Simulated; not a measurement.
# Nb5Pd4P4, PBE: a self-consistent calculation at fixed positions

Program: an electronic-structure code (development build), plane waves with its own PAW datasets. The cell is disordered. It was generated, and needn't be a real material.

## Input

Lengths are in Å, energies in eV and positions fractional. Keys for the starting density, mixing and convergence are left out.

```yaml
crystal:
  lattice:
    - [5.936864, 0.647845, -1.026601]
    - [-0.354697, 5.875584, 0.76739]
    - [0.126374, 0.693175, 6.204427]
  atoms:
    - { symbol: Nb, position: [0.579112, 0.2108, 0.281861] }
    - { symbol: Nb, position: [0.254359, 0.054667, 0.801319] }
    - { symbol: Nb, position: [0.731584, 0.951054, 0.982604] }
    - { symbol: Nb, position: [0.423151, 0.722417, 0.247364] }
    - { symbol: Nb, position: [0.990017, 0.54164, 0.224737] }
    - { symbol: Pd, position: [0.516722, 0.758973, 0.668898] }
    - { symbol: Pd, position: [0.277052, 0.484397, 0.946744] }
    - { symbol: Pd, position: [0.892085, 0.345175, 0.630556] }
    - { symbol: Pd, position: [0.941844, 0.740113, 0.723359] }
    - { symbol: P, position: [0.049588, 0.184375, 0.080061] }
    - { symbol: P, position: [0.286186, 0.462299, 0.575838] }
    - { symbol: P, position: [0.588504, 0.358849, 0.819805] }
    - { symbol: P, position: [0.143301, 0.8975, 0.431623] }
kpoints:
  mp_grid: { grid: [3, 3, 3], shift: [0.5, 0.0, 0.5] }
magnetization:
  spin_polarized: false
scf:
  occupations: { method: fermi_dirac }
  lower_state_search: "off"
hamiltonian:
  pseudopotentials: { kind: paw }
  xc: pbe
basis:
  ecutwfc: 420
```

## Result

- Free energy: -53674.6665 eV per cell, -4128.8205 eV per atom (its zero depends on the PAW datasets)
- Energy extrapolated to zero smearing: -53674.4974 eV per cell
- Valence electrons: 157
- k-points at the start of the run: 14
- Spin: not polarised

Electrons near each atom are the smooth valence density's integral over a sphere (radii in Å: Nb 1.40, Pd 1.40, P 1.39). The spheres may overlap, only waves up to 11 Å⁻¹ are summed, and the values aren't ionic charges.

| Atom | Electrons |
|---|---|
| Nb 1 | 11.06 |
| Nb 2 | 11.46 |
| Nb 3 | 11.53 |
| Nb 4 | 11.46 |
| Nb 5 | 11.39 |
| Pd 6 | 17.75 |
| Pd 7 | 17.91 |
| Pd 8 | 17.56 |
| Pd 9 | 17.59 |
| P 10 | 4.93 |
| P 11 | 5.31 |
| P 12 | 5.25 |
| P 13 | 4.81 |

Long-wave Fourier components of the smooth valence density, as its integral over the cell times exp(-iG·r), in electrons:

| h k l | d, Å | Re | Im |
|---|---|---|---|
| 0 0 1 | 6.000 | 5.82 | 27.8 |
| 1 0 0 | 5.992 | 0.92 | -3.46 |
| 0 1 0 | 5.756 | -15.5 | 14.6 |
| 0 1 1 | 4.774 | -8.06 | -1.02 |
| 1 0 -1 | 4.590 | -1.65 | -21.4 |
| 1 1 0 | 4.282 | -8.34 | 2.33 |
| 1 -1 0 | 4.032 | -13.9 | 16.6 |
| 1 0 1 | 3.959 | -4.71 | -1.29 |
| 1 -1 -1 | 3.862 | 13.0 | -2.30 |
| 0 1 -1 | 3.726 | 11.5 | -4.31 |
| 1 1 1 | 3.617 | 6.01 | 18.5 |
| 1 1 -1 | 3.367 | -14.6 | 32.2 |
| 0 0 2 | 3.000 | -24.9 | -12.6 |
| 2 0 0 | 2.996 | 12.7 | 16.6 |

This state isn't known to be the ground state.
